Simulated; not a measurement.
# Rb2O4H6, r2SCAN: a self-consistent calculation at fixed positions

Program: an electronic-structure code (development build), plane waves with its own PAW datasets. The cell is a known structure type with other elements put in, at an estimated volume, with no exact symmetry. It was generated, and needn't be a real material.

## Input

Lengths are in Å, energies in eV and positions fractional. Keys for the starting density, mixing and convergence are left out.

```yaml
crystal:
  lattice:
    - [0.0369275, 4.22568934, -0.04365694]
    - [4.09204669, 0.0369275, -0.04558994]
    - [2.14495646, 2.20836614, -7.3078126]
  atoms:
    - { symbol: Rb, position: [0.897443, 0.139657, 0.740155] }
    - { symbol: Rb, position: [0.142367, 0.848492, 0.239583] }
    - { symbol: O, position: [0.720989, 0.427799, 0.088114] }
    - { symbol: O, position: [0.434602, 0.70737, 0.598182] }
    - { symbol: O, position: [0.282977, 0.529448, 0.905322] }
    - { symbol: O, position: [0.523158, 0.295817, 0.409019] }
    - { symbol: H, position: [0.613452, 0.377246, 0.233113] }
    - { symbol: H, position: [0.414658, 0.647399, 0.743086] }
    - { symbol: H, position: [0.464302, 0.506324, 0.99468] }
    - { symbol: H, position: [0.455466, 0.972863, 0.497651] }
    - { symbol: H, position: [0.006595, 0.521103, 0.003172] }
    - { symbol: H, position: [0.488661, 0.506946, 0.499976] }
kpoints:
  mp_grid: { grid: [5, 5, 3], shift: [0.0, 0.0, 0.5] }
magnetization:
  spin_polarized: false
scf:
  occupations: { method: fermi_dirac }
  lower_state_search: "off"
hamiltonian:
  pseudopotentials: { kind: paw }
  xc: r2scan
basis:
  ecutwfc: 500
```

## Result

- Free energy: -8929.0600 eV per cell, -744.0883 eV per atom (its zero depends on the PAW datasets)
- Energy extrapolated to zero smearing: -8929.0600 eV per cell
- Valence electrons: 48
- k-points at the start of the run: 38
- Spin: not polarised

Electrons near each atom are the smooth valence density's integral over a sphere (radii in Å: Rb 1.40, O 0.95, H 0.66). The spheres may overlap, only waves up to 11 Å⁻¹ are summed, and the values aren't ionic charges.

| Atom | Electrons |
|---|---|
| Rb 1 | 7.46 |
| Rb 2 | 7.46 |
| O 3 | 5.90 |
| O 4 | 5.97 |
| O 5 | 5.91 |
| O 6 | 5.82 |
| H 7 | 0.98 |
| H 8 | 1.00 |
| H 9 | 0.73 |
| H 10 | 0.84 |
| H 11 | 0.85 |
| H 12 | 0.74 |

Long-wave Fourier components of the smooth valence density, as its integral over the cell times exp(-iG·r), in electrons:

| h k l | d, Å | Re | Im |
|---|---|---|---|
| 0 0 1 | 7.261 | 0.19 | 0.37 |
| 1 0 1 | 4.079 | 8.13 | 1.70 |
| 1 0 0 | 4.034 | -6.42 | -2.58 |
| 0 1 1 | 3.960 | -6.77 | -0.53 |
| 0 1 0 | 3.915 | -8.11 | -0.85 |
| 0 0 2 | 3.630 | -0.94 | -1.45 |
| 1 0 2 | 3.216 | -4.71 | -0.64 |
| 0 1 2 | 3.159 | -4.49 | -2.21 |
| 1 0 -1 | 3.151 | 5.84 | 0.18 |
| 0 1 -1 | 3.091 | -5.72 | -0.52 |
| 1 1 1 | 2.965 | 1.22 | 0.26 |
| 1 -1 0 | 2.913 | -1.90 | 0.40 |
| 1 1 2 | 2.774 | -18.5 | -1.49 |
| 1 1 0 | 2.716 | 16.7 | 0.28 |

This state isn't known to be the ground state.
